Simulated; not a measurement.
# ReAg2Cl6, r2SCAN: a self-consistent calculation at fixed positions

Program: an electronic-structure code (development build), plane waves with its own PAW datasets. The cell is disordered. It was generated, and needn't be a real material.

## Input

Lengths are in Å, energies in eV and positions fractional. Keys for the starting density, mixing and convergence are left out.

```yaml
crystal:
  lattice:
    - [6.306682, 0.264436, 1.203564]
    - [-0.153284, 6.624975, 1.067181]
    - [-1.750977, 0.901297, 5.153825]
  atoms:
    - { symbol: Re, position: [0.950305, 0.717009, 0.914612] }
    - { symbol: Ag, position: [0.443217, 0.469059, 0.360479] }
    - { symbol: Ag, position: [0.514502, 0.954301, 0.005425] }
    - { symbol: Cl, position: [0.167807, 0.122227, 0.553903] }
    - { symbol: Cl, position: [0.379343, 0.615158, 0.793243] }
    - { symbol: Cl, position: [0.754127, 0.10861, 0.404299] }
    - { symbol: Cl, position: [0.738723, 0.341256, 0.859531] }
    - { symbol: Cl, position: [0.991357, 0.510053, 0.501217] }
    - { symbol: Cl, position: [0.086534, 0.081914, 0.08522] }
kpoints:
  mp_grid: { grid: [3, 3, 4], shift: [0.5, 0.5, 0.0] }
magnetization:
  spin_polarized: false
scf:
  occupations: { method: methfessel_paxton, width: 0.1211 }
  lower_state_search: "off"
hamiltonian:
  pseudopotentials: { kind: paw }
  xc: r2scan
basis:
  ecutwfc: 500
```

## Result

- Free energy: -32582.8338 eV per cell, -3620.3149 eV per atom (its zero depends on the PAW datasets)
- Energy extrapolated to zero smearing: -32582.8328 eV per cell
- Valence electrons: 95
- k-points at the start of the run: 19
- Spin: not polarised

Electrons near each atom are the smooth valence density's integral over a sphere (radii in Å: Re 1.40, Ag 1.40, Cl 1.28). The spheres may overlap, only waves up to 11 Å⁻¹ are summed, and the values aren't ionic charges.

| Atom | Electrons |
|---|---|
| Re 1 | 12.74 |
| Ag 2 | 17.71 |
| Ag 3 | 17.71 |
| Cl 4 | 6.08 |
| Cl 5 | 6.07 |
| Cl 6 | 6.09 |
| Cl 7 | 6.10 |
| Cl 8 | 6.05 |
| Cl 9 | 6.04 |

Long-wave Fourier components of the smooth valence density, as its integral over the cell times exp(-iG·r), in electrons:

| h k l | d, Å | Re | Im |
|---|---|---|---|
| 1 0 0 | 6.343 | -11.5 | -0.65 |
| 0 1 0 | 6.337 | -2.43 | 2.33 |
| 0 0 1 | 5.171 | 10.2 | -1.50 |
| 0 1 1 | 4.858 | 12.7 | 18.6 |
| 1 1 0 | 4.712 | 1.75 | 7.04 |
| 1 0 -1 | 4.347 | 1.06 | -4.28 |
| 1 -1 0 | 4.285 | 0.15 | 1.22 |
| 1 -1 -1 | 3.996 | -24.9 | 5.31 |
| 1 0 1 | 3.737 | -5.23 | 17.7 |
| 1 1 1 | 3.731 | -13.1 | -11.1 |
| 0 1 -1 | 3.488 | 27.8 | 13.3 |
| 1 1 -1 | 3.279 | -20.6 | 3.48 |
| 0 2 1 | 3.208 | -2.91 | -9.44 |
| 2 0 0 | 3.171 | 25.8 | 8.49 |

This state isn't known to be the ground state.
